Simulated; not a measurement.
# Hg2Ce2Tl2Se6, r2SCAN: a self-consistent calculation at fixed positions

Program: an electronic-structure code (development build), plane waves with its own PAW datasets. The cell is a slab in vacuum. It was generated, and needn't be a real material.

## Input

Lengths are in Å, energies in eV and positions fractional. Keys for the starting density, mixing and convergence are left out.

```yaml
crystal:
  lattice:
    - [10.675204, 0.0, 0.0]
    - [-0.140387, 4.172829, 0.0]
    - [0.0, 0.0, 23.63233687]
  atoms:
    - { symbol: Hg, position: [0.742384, 0.508355, 0.41875279] }
    - { symbol: Hg, position: [0.227489, 0.584732, 0.35967666] }
    - { symbol: Ce, position: [0.006421, 0.114312, 0.397772] }
    - { symbol: Ce, position: [0.498584, 0.116072, 0.37801397] }
    - { symbol: Tl, position: [0.682068, 0.112505, 0.55150126] }
    - { symbol: Tl, position: [0.255206, 0.556758, 0.54916979] }
    - { symbol: Se, position: [0.952438, 0.559285, 0.46160214] }
    - { symbol: Se, position: [0.429384, 0.116702, 0.6303877] }
    - { symbol: Se, position: [0.021996, 0.107882, 0.64032334] }
    - { symbol: Se, position: [0.555662, 0.545479, 0.46800336] }
    - { symbol: Se, position: [0.753827, 0.040014, 0.36096989] }
    - { symbol: Se, position: [0.244193, 0.027243, 0.41822457] }
kpoints:
  mp_grid: { grid: [2, 4, 1], shift: [0.5, 0.0, 0.0] }
magnetization:
  spin_polarized: false
scf:
  occupations: { method: fermi_dirac }
  lower_state_search: "off"
hamiltonian:
  pseudopotentials: { kind: paw }
  xc: r2scan
efield:
  axis: 3
  dipole_correction: true
basis:
  ecutwfc: 500
```

## Result

- Free energy: -96621.4895 eV per cell, -8051.7908 eV per atom (its zero depends on the PAW datasets)
- Energy extrapolated to zero smearing: -96621.1346 eV per cell
- Valence electrons: 186
- k-points at the start of the run: 4
- Spin: not polarised

Electrons near each atom are the smooth valence density's integral over a sphere (radii in Å: Hg 1.40, Ce 1.40, Tl 1.40, Se 1.40). The spheres may overlap, only waves up to 11 Å⁻¹ are summed, and the values aren't ionic charges.

| Atom | Electrons |
|---|---|
| Hg 1 | 19.04 |
| Hg 2 | 18.80 |
| Ce 3 | 9.54 |
| Ce 4 | 9.31 |
| Tl 5 | 11.13 |
| Tl 6 | 11.11 |
| Se 7 | 15.36 |
| Se 8 | 14.64 |
| Se 9 | 14.53 |
| Se 10 | 15.25 |
| Se 11 | 15.37 |
| Se 12 | 15.42 |

Long-wave Fourier components of the smooth valence density, as its integral over the cell times exp(-iG·r), in electrons:

| h k l | d, Å | Re | Im |
|---|---|---|---|
| 0 0 1 | 23.632 | -148 | -35.1 |
| 0 0 2 | 11.816 | 59.1 | 53.6 |
| 1 0 0 | 10.669 | -1.04 | -0.59 |
| 1 0 1 | 9.724 | 9.61 | -5.12 |
| 1 0 -1 | 9.724 | -5.09 | -1.20 |
| 1 0 2 | 7.919 | -16.7 | 16.6 |
| 1 0 -2 | 7.919 | 7.41 | 5.69 |
| 0 0 3 | 7.877 | 26.2 | -49.8 |
| 1 0 3 | 6.337 | 18.4 | -26.0 |
| 1 0 -3 | 6.337 | -7.06 | -6.69 |
| 0 0 4 | 5.908 | -63.7 | 31.3 |
| 2 0 0 | 5.335 | -16.8 | -8.38 |
| 2 0 1 | 5.204 | 5.74 | 42.4 |
| 2 0 -1 | 5.204 | 20.6 | -26.3 |

This state isn't known to be the ground state.
